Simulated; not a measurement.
# BaTiO3, a composed functional: a self-consistent calculation at fixed positions

Program: an electronic-structure code (development build), plane waves with its own PAW datasets. The cell matches entry 1559964 of the Crystallography Open Database, at 0.975 times its volume per atom.

## Input

Lengths are in Å, energies in eV and positions fractional. Keys for the starting density, mixing and convergence are left out.

```yaml
crystal:
  lattice:
    - [3.95630167, 0.0, 0.0]
    - [0.0, 3.95630167, 0.0]
    - [0.0, 0.0, 3.98857288]
  atoms:
    - { symbol: Ba, position: [0.0, 0.0, 0.0] }
    - { symbol: Ti, position: [0.5, 0.5, 0.522] }
    - { symbol: O, position: [0.5, 0.5, 0.979] }
    - { symbol: O, position: [0.5, 0.0, 0.488] }
    - { symbol: O, position: [0.0, 0.5, 0.488] }
kpoints:
  mp_grid: { grid: [5, 5, 5], shift: [0.0, 0.0, 0.0] }
magnetization:
  spin_polarized: false
scf:
  occupations: { method: gaussian, width: 0.1894 }
  lower_state_search: "off"
hamiltonian:
  pseudopotentials: { kind: paw }
  xc: { exchange: r2scan, correlation: pbesol }
basis:
  ecutwfc: 500
```

## Result

- Free energy: -10201.8027 eV per cell, -2040.3605 eV per atom (its zero depends on the PAW datasets)
- Energy extrapolated to zero smearing: -10201.8027 eV per cell
- Valence electrons: 40
- k-points at the start of the run: 18
- Spin: not polarised

Electrons near each atom are the smooth valence density's integral over a sphere (radii in Å: Ba 1.40, Ti 1.40, O 0.95). The spheres may overlap, only waves up to 11 Å⁻¹ are summed, and the values aren't ionic charges.

| Atom | Electrons |
|---|---|
| Ba 1 | 7.45 |
| Ti 2 | 11.90 |
| O 3 | 5.80 |
| O 4 | 5.78 |
| O 5 | 5.78 |

Long-wave Fourier components of the smooth valence density, as its integral over the cell times exp(-iG·r), in electrons:

| h k l | d, Å | Re | Im |
|---|---|---|---|
| 0 0 1 | 3.989 | -8.49 | 1.11 |
| 0 1 0 | 3.956 | -8.52 | 0.00 |
| 1 0 0 | 3.956 | -8.52 | 0.00 |
| 0 1 1 | 2.809 | 5.37 | -1.54 |
| 0 1 -1 | 2.809 | 5.37 | 1.54 |
| 1 0 1 | 2.809 | 5.37 | -1.54 |
| 1 0 -1 | 2.809 | 5.37 | 1.54 |
| 1 1 0 | 2.797 | 5.35 | 0.00 |
| 1 -1 0 | 2.797 | 5.35 | 0.00 |
| 1 1 1 | 2.290 | 7.05 | 1.83 |
| 1 1 -1 | 2.290 | 7.05 | -1.83 |
| 1 -1 1 | 2.290 | 7.05 | 1.83 |
| 1 -1 -1 | 2.290 | 7.05 | -1.83 |
| 0 0 2 | 1.994 | 14.4 | 0.46 |

This state isn't known to be the ground state.
